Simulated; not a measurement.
# ZnAl, PBEsol: a self-consistent calculation at fixed positions

Program: an electronic-structure code (development build), plane waves with its own PAW datasets. The cell is a known structure type with other elements put in, then strained and with its atoms displaced. It was generated, and needn't be a real material.

## Input

Lengths are in Å, energies in eV and positions fractional. Keys for the starting density, mixing and convergence are left out.

```yaml
crystal:
  lattice:
    - [3.10183, 0.017146, -0.014975]
    - [0.017146, 3.10627, 0.003165]
    - [-0.014975, 0.003165, 3.189415]
  atoms:
    - { symbol: Zn, position: [0.011153, 0.943722, 0.939323] }
    - { symbol: Al, position: [0.525403, 0.465512, 0.465515] }
kpoints:
  mp_grid: { grid: [6, 6, 6], shift: [0.5, 0.0, 0.5] }
magnetization:
  spin_polarized: false
scf:
  occupations: { method: fermi_dirac }
  lower_state_search: "off"
hamiltonian:
  pseudopotentials: { kind: paw }
  xc: pbesol
basis:
  ecutwfc: 420
```

## Result

- Free energy: -3805.2192 eV per cell, -1902.6096 eV per atom (its zero depends on the PAW datasets)
- Energy extrapolated to zero smearing: -3805.2065 eV per cell
- Valence electrons: 15
- k-points at the start of the run: 108
- Spin: not polarised

Electrons near each atom are the smooth valence density's integral over a sphere (radii in Å: Zn 1.40, Al 1.40). The spheres may overlap, only waves up to 11 Å⁻¹ are summed, and the values aren't ionic charges.

| Atom | Electrons |
|---|---|
| Zn 1 | 11.48 |
| Al 2 | 2.04 |

Long-wave Fourier components of the smooth valence density, as its integral over the cell times exp(-iG·r), in electrons:

| h k l | d, Å | Re | Im |
|---|---|---|---|
| 0 0 1 | 3.189 | 7.48 | 3.12 |
| 0 1 0 | 3.106 | 7.51 | 2.86 |
| 1 0 0 | 3.102 | 8.02 | -0.51 |
| 1 0 -1 | 2.234 | 6.18 | -3.00 |
| 0 1 1 | 2.228 | 5.07 | 4.60 |
| 0 1 -1 | 2.223 | 6.83 | -0.19 |
| 1 0 1 | 2.213 | 6.47 | 2.10 |
| 1 1 0 | 2.207 | 6.51 | 1.91 |
| 1 -1 0 | 2.183 | 6.11 | -2.76 |
| 1 1 -1 | 1.819 | 5.95 | -0.59 |
| 1 1 1 | 1.810 | 4.71 | 3.62 |
| 1 -1 -1 | 1.808 | 4.14 | -4.26 |
| 1 -1 1 | 1.794 | 5.90 | -0.27 |
| 0 0 2 | 1.595 | 3.61 | 3.50 |

This state isn't known to be the ground state.
